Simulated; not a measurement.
# Ge2Te2Zr2, a composed functional: a self-consistent calculation at fixed positions

Program: an electronic-structure code (development build), plane waves with its own PAW datasets. The cell is strained, with displaced atoms. It was generated, and needn't be a real material.

## Input

Lengths are in Å, energies in eV and positions fractional. Keys for the starting density, mixing and convergence are left out.

```yaml
crystal:
  lattice:
    - [3.841598, 0.019442, -0.014692]
    - [0.019442, 3.857668, -0.087176]
    - [-0.03268, -0.193902, 8.732887]
  atoms:
    - { symbol: Ge, position: [0.994876, 0.012305, 0.004955] }
    - { symbol: Ge, position: [0.464035, 0.570675, 0.983759] }
    - { symbol: Te, position: [0.982942, 0.555274, 0.63451] }
    - { symbol: Te, position: [0.522099, 0.013074, 0.354858] }
    - { symbol: Zr, position: [0.003795, 0.50598, 0.268109] }
    - { symbol: Zr, position: [0.458176, 0.02207, 0.724166] }
kpoints:
  mp_grid: { grid: [3, 3, 1], shift: [0, 0, 0] }
magnetization:
  spin_polarized: false
scf:
  occupations: { method: fermi_dirac }
hamiltonian:
  pseudopotentials: { kind: paw }
  xc:
    exchange: pbe
    correlation: pbe
    exx: { coeff: 0.224, omega: 0.221 }
basis:
  ecutwfc: 420
```

## Result

The hybrid ran on the mesh above. Its free energy and density were then corrected to a 5×5×2 mesh, by adding the change that a PBE run showed between the two meshes.

- Free energy: -30934.9008 eV per cell, -5155.8168 eV per atom (its zero depends on the PAW datasets)
- Valence electrons: 84
- k-points at the start of the run: 5
- Spin: not polarised

Electrons near each atom are the smooth valence density's integral over a sphere (radii in Å: Ge 1.40, Te 1.40, Zr 1.40). The spheres may overlap, only waves up to 11 Å⁻¹ are summed, and the values aren't ionic charges.

| Atom | Electrons |
|---|---|
| Ge 1 | 12.97 |
| Ge 2 | 12.97 |
| Te 3 | 14.39 |
| Te 4 | 14.39 |
| Zr 5 | 10.03 |
| Zr 6 | 10.05 |

Long-wave Fourier components of the smooth valence density, as its integral over the cell times exp(-iG·r), in electrons:

| h k l | d, Å | Re | Im |
|---|---|---|---|
| 0 0 1 | 8.726 | 4.56 | 0.24 |
| 0 0 2 | 4.363 | 2.40 | 0.54 |
| 0 1 0 | 3.855 | 1.61 | 6.03 |
| 1 0 0 | 3.841 | 0.57 | -1.47 |
| 0 1 -1 | 3.586 | 3.61 | 5.44 |
| 1 0 -1 | 3.525 | -2.18 | -4.78 |
| 1 0 1 | 3.506 | 2.23 | -1.94 |
| 0 1 1 | 3.469 | -1.86 | -1.67 |
| 0 1 -2 | 2.955 | -2.73 | -8.58 |
| 0 0 3 | 2.909 | 38.8 | 3.88 |
| 1 0 -2 | 2.893 | 1.53 | 16.6 |
| 1 0 2 | 2.873 | 0.99 | -17.8 |
| 0 1 2 | 2.827 | 2.58 | 15.3 |
| 1 1 0 | 2.734 | -9.04 | 1.19 |

This state isn't known to be the ground state.
